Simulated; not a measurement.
# Na2Ba4Re2O12, PBE: a self-consistent calculation at fixed positions

Program: an electronic-structure code (development build), plane waves with its own PAW datasets. The cell is a slab in vacuum. It was generated, and needn't be a real material.

## Input

Lengths are in Å, energies in eV and positions fractional. Keys for the starting density, mixing and convergence are left out.

```yaml
crystal:
  lattice:
    - [5.777253, 0.0, 0.0]
    - [-0.032159, 8.220524, 0.0]
    - [0.0, 0.0, 17.42141]
  atoms:
    - { symbol: Na, position: [0.887524, 0.388048, 0.034198] }
    - { symbol: Na, position: [0.405578, 0.888437, 0.198998] }
    - { symbol: Ba, position: [0.380856, 0.128504, 0.038595] }
    - { symbol: Ba, position: [0.891923, 0.634847, 0.203431] }
    - { symbol: Ba, position: [0.402058, 0.626437, 0.039825] }
    - { symbol: Ba, position: [0.906759, 0.142801, 0.204104] }
    - { symbol: Re, position: [0.892187, 0.886914, 0.037638] }
    - { symbol: Re, position: [0.391713, 0.384686, 0.202006] }
    - { symbol: O, position: [0.61732, 0.386541, 0.127232] }
    - { symbol: O, position: [0.124476, 0.881322, 0.298955] }
    - { symbol: O, position: [0.879988, 0.124466, 0.038905] }
    - { symbol: O, position: [0.391645, 0.616284, 0.204372] }
    - { symbol: O, position: [0.657457, 0.899503, 0.114434] }
    - { symbol: O, position: [0.167921, 0.384948, 0.276275] }
    - { symbol: O, position: [0.892202, 0.661878, 0.036394] }
    - { symbol: O, position: [0.395486, 0.161415, 0.20507] }
    - { symbol: O, position: [0.106641, 0.887351, 0.110934] }
    - { symbol: O, position: [0.627384, 0.397077, 0.275496] }
    - { symbol: O, position: [0.152251, 0.391022, 0.133086] }
    - { symbol: O, position: [0.677558, 0.887621, 0.295257] }
kpoints:
  mp_grid: { grid: [3, 3, 1], shift: [0.5, 0.5, 0.0] }
magnetization:
  spin_polarized: false
scf:
  occupations: { method: fermi_dirac }
  lower_state_search: "off"
hamiltonian:
  pseudopotentials: { kind: paw }
  xc: pbe
basis:
  ecutwfc: 420
```

## Result

- Free energy: -55315.5578 eV per cell, -2765.7779 eV per atom (its zero depends on the PAW datasets)
- Energy extrapolated to zero smearing: -55315.2652 eV per cell
- Valence electrons: 160
- k-points at the start of the run: 5
- Spin: not polarised

Electrons near each atom are the smooth valence density's integral over a sphere (radii in Å: Na 1.40, Ba 1.40, Re 1.40, O 0.95). The spheres may overlap, only waves up to 11 Å⁻¹ are summed, and the values aren't ionic charges.

| Atom | Electrons |
|---|---|
| Na 1 | 8.56 |
| Na 2 | 8.71 |
| Ba 3 | 7.36 |
| Ba 4 | 7.36 |
| Ba 5 | 7.36 |
| Ba 6 | 7.36 |
| Re 7 | 14.57 |
| Re 8 | 15.43 |
| O 9 | 5.78 |
| O 10 | 5.23 |
| O 11 | 5.65 |
| O 12 | 5.68 |
| O 13 | 5.66 |
| O 14 | 5.66 |
| O 15 | 5.71 |
| O 16 | 5.73 |
| O 17 | 5.75 |
| O 18 | 5.62 |
| O 19 | 5.79 |
| O 20 | 5.25 |

Long-wave Fourier components of the smooth valence density, as its integral over the cell times exp(-iG·r), in electrons:

| h k l | d, Å | Re | Im |
|---|---|---|---|
| 0 0 1 | 17.421 | 80.3 | -105 |
| 0 0 2 | 8.711 | -16.8 | -64.6 |
| 0 1 0 | 8.220 | -0.35 | -0.47 |
| 0 1 1 | 7.434 | -1.24 | 6.91 |
| 0 1 -1 | 7.434 | 7.20 | -2.94 |
| 0 1 2 | 5.979 | 8.10 | 11.3 |
| 0 1 -2 | 5.979 | 13.7 | 6.66 |
| 0 0 3 | 5.807 | -1.54 | -1.23 |
| 1 0 0 | 5.777 | 0.59 | 1.39 |
| 1 0 1 | 5.484 | 1.57 | 18.3 |
| 1 0 -1 | 5.484 | 16.6 | -1.37 |
| 1 0 2 | 4.814 | 22.6 | 22.2 |
| 1 0 -2 | 4.814 | 24.6 | 16.8 |
| 0 1 3 | 4.743 | 17.0 | -0.35 |

This state isn't known to be the ground state.
